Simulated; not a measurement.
# Sb4As2S4, r2SCAN: a self-consistent calculation at fixed positions

Program: an electronic-structure code (development build), plane waves with its own PAW datasets. The cell is a slab in vacuum. It was generated, and needn't be a real material.

## Input

Lengths are in Å, energies in eV and positions fractional. Keys for the starting density, mixing and convergence are left out.

```yaml
crystal:
  lattice:
    - [11.38173, 0.0, 0.0]
    - [0.441834, -6.27198, 0.0]
    - [0.0, 0.0, 20.35520397]
  atoms:
    - { symbol: Sb, position: [0.794524, 0.650345, 0.45116167] }
    - { symbol: Sb, position: [0.130771, 0.099456, 0.53741399] }
    - { symbol: Sb, position: [0.55617, 0.011175, 0.58241637] }
    - { symbol: Sb, position: [0.396878, 0.777827, 0.41758363] }
    - { symbol: As, position: [0.922129, 0.560223, 0.5771635] }
    - { symbol: As, position: [0.009695, 0.180898, 0.43436575] }
    - { symbol: S, position: [0.719271, 0.074752, 0.49734355] }
    - { symbol: S, position: [0.195258, 0.689657, 0.50264058] }
    - { symbol: S, position: [0.549988, 0.621975, 0.52863091] }
    - { symbol: S, position: [0.391666, 0.161884, 0.46514723] }
kpoints:
  mp_grid: { grid: [2, 3, 1], shift: [0.5, 0.0, 0.0] }
magnetization:
  spin_polarized: false
scf:
  occupations: { method: methfessel_paxton, width: 0.0443 }
  lower_state_search: "off"
hamiltonian:
  pseudopotentials: { kind: paw }
  xc: r2scan
efield:
  axis: 3
  dipole_correction: true
  amplitude: 0.068
basis:
  ecutwfc: 500
```

## Result

- Free energy: -39341.0474 eV per cell, -3934.1047 eV per atom (its zero depends on the PAW datasets)
- Energy extrapolated to zero smearing: -39341.0484 eV per cell
- Valence electrons: 114
- k-points at the start of the run: 3
- Spin: not polarised

Electrons near each atom are the smooth valence density's integral over a sphere (radii in Å: Sb 1.40, As 1.40, S 1.32). The spheres may overlap, only waves up to 11 Å⁻¹ are summed, and the values aren't ionic charges.

| Atom | Electrons |
|---|---|
| Sb 1 | 12.69 |
| Sb 2 | 12.86 |
| Sb 3 | 12.76 |
| Sb 4 | 12.73 |
| As 5 | 13.50 |
| As 6 | 13.70 |
| S 7 | 5.05 |
| S 8 | 5.00 |
| S 9 | 5.01 |
| S 10 | 5.04 |

Long-wave Fourier components of the smooth valence density, as its integral over the cell times exp(-iG·r), in electrons:

| h k l | d, Å | Re | Im |
|---|---|---|---|
| 0 0 1 | 20.355 | -104 | -0.32 |
| 1 0 0 | 11.354 | 7.32 | 3.85 |
| 0 0 2 | 10.178 | 78.2 | 0.88 |
| 1 0 1 | 9.915 | -12.1 | -3.00 |
| 1 0 -1 | 9.915 | -3.09 | -3.60 |
| 1 0 2 | 7.578 | 14.7 | 1.42 |
| 1 0 -2 | 7.578 | 1.26 | 2.22 |
| 0 0 3 | 6.785 | -43.6 | -1.78 |
| 0 1 0 | 6.272 | 12.6 | 8.82 |
| 0 1 1 | 5.994 | -8.93 | -7.00 |
| 0 1 -1 | 5.994 | -14.1 | -7.84 |
| 1 0 3 | 5.824 | -13.2 | 0.45 |
| 1 0 -3 | 5.824 | -2.17 | 0.00 |
| 2 0 0 | 5.677 | 18.4 | 4.35 |

This state isn't known to be the ground state.
